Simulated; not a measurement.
# Se2HoRb, r2SCAN50: a self-consistent calculation at fixed positions

Program: an electronic-structure code (development build), plane waves with its own PAW datasets. The cell matches entry 4318776 of the Crystallography Open Database, at 1.024 times its volume per atom.

## Input

Lengths are in Å, energies in eV and positions fractional. Keys for the starting density, mixing and convergence are left out.

```yaml
crystal:
  lattice:
    - [2.110235, 3.655032, 0.0]
    - [-2.110235, 3.655032, 0.0]
    - [-2.110235, 1.218341, 7.947211]
  atoms:
    - { symbol: Se, position: [0.23239, 0.53522, 0.69717], spin: 0.0 }
    - { symbol: Se, position: [0.76761, 0.46478, 0.30283], spin: 0.0 }
    - { symbol: Ho, position: [0.5, 0.0, 0.5], spin: 4.0 }
    - { symbol: Rb, position: [0.0, 0.0, 0.0], spin: 0.0 }
kpoints:
  mp_grid: { grid: [3, 3, 1], shift: [0, 0, 0] }
magnetization:
  spin_polarized: true
scf:
  occupations: { method: fermi_dirac, width: 0.0584 }
hamiltonian:
  pseudopotentials: { kind: paw }
  xc: r2scan50
basis:
  ecutwfc: 500
```

## Result

The hybrid ran on the mesh above. Its free energy and density were then corrected to a 5×5×3 mesh, by adding the change that an r2SCAN run showed between the two meshes.

- Free energy: -25564.6959 eV per cell, -6391.1740 eV per atom (its zero depends on the PAW datasets)
- Valence electrons: 62
- Spin: collinear
- Total spin moment of the cell: about 4.0 μB

Electrons near each atom are the smooth valence density's integral over a sphere (radii in Å: Se 1.40, Ho 1.40, Rb 1.40). The spheres may overlap, only waves up to 11 Å⁻¹ are summed, and the values aren't ionic charges. The spin moments are the program's own, from other spheres that don't overlap.

| Atom | Electrons | Spin moment, μB |
|---|---|---|
| Se 1 | 15.18 | -0.02 |
| Se 2 | 15.18 | -0.02 |
| Ho 3 | 18.52 | 4.03 |
| Rb 4 | 7.45 | 0.00 |

Long-wave Fourier components of the smooth valence density, as its integral over the cell times exp(-iG·r), in electrons:

| h k l | d, Å | Re | Im |
|---|---|---|---|
| 0 0 1 | 7.947 | -21.3 | 0.00 |
| 0 0 2 | 3.974 | 0.91 | 0.00 |
| 1 0 0 | 3.613 | -7.01 | 0.00 |
| 0 1 1 | 3.613 | -7.00 | 0.00 |
| 1 1 0 | 3.613 | -7.01 | 0.00 |
| 1 0 -1 | 3.494 | -3.90 | 0.00 |
| 0 1 0 | 3.494 | -3.90 | 0.00 |
| 1 1 1 | 3.494 | -3.90 | 0.00 |
| 1 0 1 | 3.116 | 38.3 | 0.00 |
| 0 1 2 | 3.116 | 38.3 | 0.00 |
| 1 1 -1 | 3.116 | 38.3 | 0.00 |
| 1 0 -2 | 2.901 | 2.22 | 0.00 |
| 0 1 -1 | 2.901 | 2.22 | 0.00 |
| 1 1 2 | 2.901 | 2.22 | 0.00 |

This state isn't known to be the ground state. A hybrid can settle in a wrong state on a partly filled d or f shell, so these values are doubtful.
